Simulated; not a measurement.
# Al2ScBe2, PBE: a self-consistent calculation at fixed positions

Program: an electronic-structure code (development build), plane waves with its own PAW datasets. The cell is a known structure type with other elements put in, at an estimated volume. It was generated, and needn't be a real material.

## Input

Lengths are in Å, energies in eV and positions fractional. Keys for the starting density, mixing and convergence are left out.

```yaml
crystal:
  lattice:
    - [0.0, 3.818571, 0.0]
    - [3.818571, 0.0, 0.0]
    - [1.909285, 1.909285, -4.899995]
  atoms:
    - { symbol: Al, position: [0.75, 0.25, 0.5] }
    - { symbol: Al, position: [0.25, 0.75, 0.5] }
    - { symbol: Sc, position: [0.0, 0.0, 0.0] }
    - { symbol: Be, position: [0.378, 0.378, 0.244] }
    - { symbol: Be, position: [0.622, 0.622, 0.756] }
kpoints:
  mp_grid: { grid: [5, 5, 4], shift: [0.0, 0.0, 0.0] }
magnetization:
  spin_polarized: false
scf:
  occupations: { method: fermi_dirac }
  lower_state_search: "off"
hamiltonian:
  pseudopotentials: { kind: paw }
  xc: pbe
basis:
  ecutwfc: 420
```

## Result

- Free energy: -3397.0881 eV per cell, -679.4176 eV per atom (its zero depends on the PAW datasets)
- Energy extrapolated to zero smearing: -3397.0680 eV per cell
- Valence electrons: 21
- k-points at the start of the run: 33
- Spin: not polarised

Electrons near each atom are the smooth valence density's integral over a sphere (radii in Å: Al 1.40, Sc 1.40, Be 1.31). The spheres may overlap, only waves up to 11 Å⁻¹ are summed, and the values aren't ionic charges.

| Atom | Electrons |
|---|---|
| Al 1 | 2.51 |
| Al 2 | 2.51 |
| Sc 3 | 9.44 |
| Be 4 | 2.16 |
| Be 5 | 2.16 |

Long-wave Fourier components of the smooth valence density, as its integral over the cell times exp(-iG·r), in electrons:

| h k l | d, Å | Re | Im |
|---|---|---|---|
| 0 0 1 | 4.900 | 5.40 | 0.00 |
| 0 1 0 | 3.558 | 5.87 | 0.00 |
| 1 0 0 | 3.558 | 5.87 | 0.00 |
| 0 1 1 | 3.558 | 5.87 | 0.00 |
| 1 0 1 | 3.558 | 5.87 | 0.00 |
| 1 1 1 | 2.700 | 5.94 | 0.00 |
| 1 -1 0 | 2.700 | 5.94 | 0.00 |
| 0 1 2 | 2.482 | 5.76 | 0.00 |
| 0 1 -1 | 2.482 | 5.76 | 0.00 |
| 1 0 2 | 2.482 | 5.76 | 0.00 |
| 1 0 -1 | 2.482 | 5.76 | 0.00 |
| 0 0 2 | 2.450 | 4.81 | 0.00 |
| 1 1 0 | 2.365 | 5.06 | 0.00 |
| 1 1 2 | 2.365 | 5.07 | 0.00 |

This state isn't known to be the ground state.
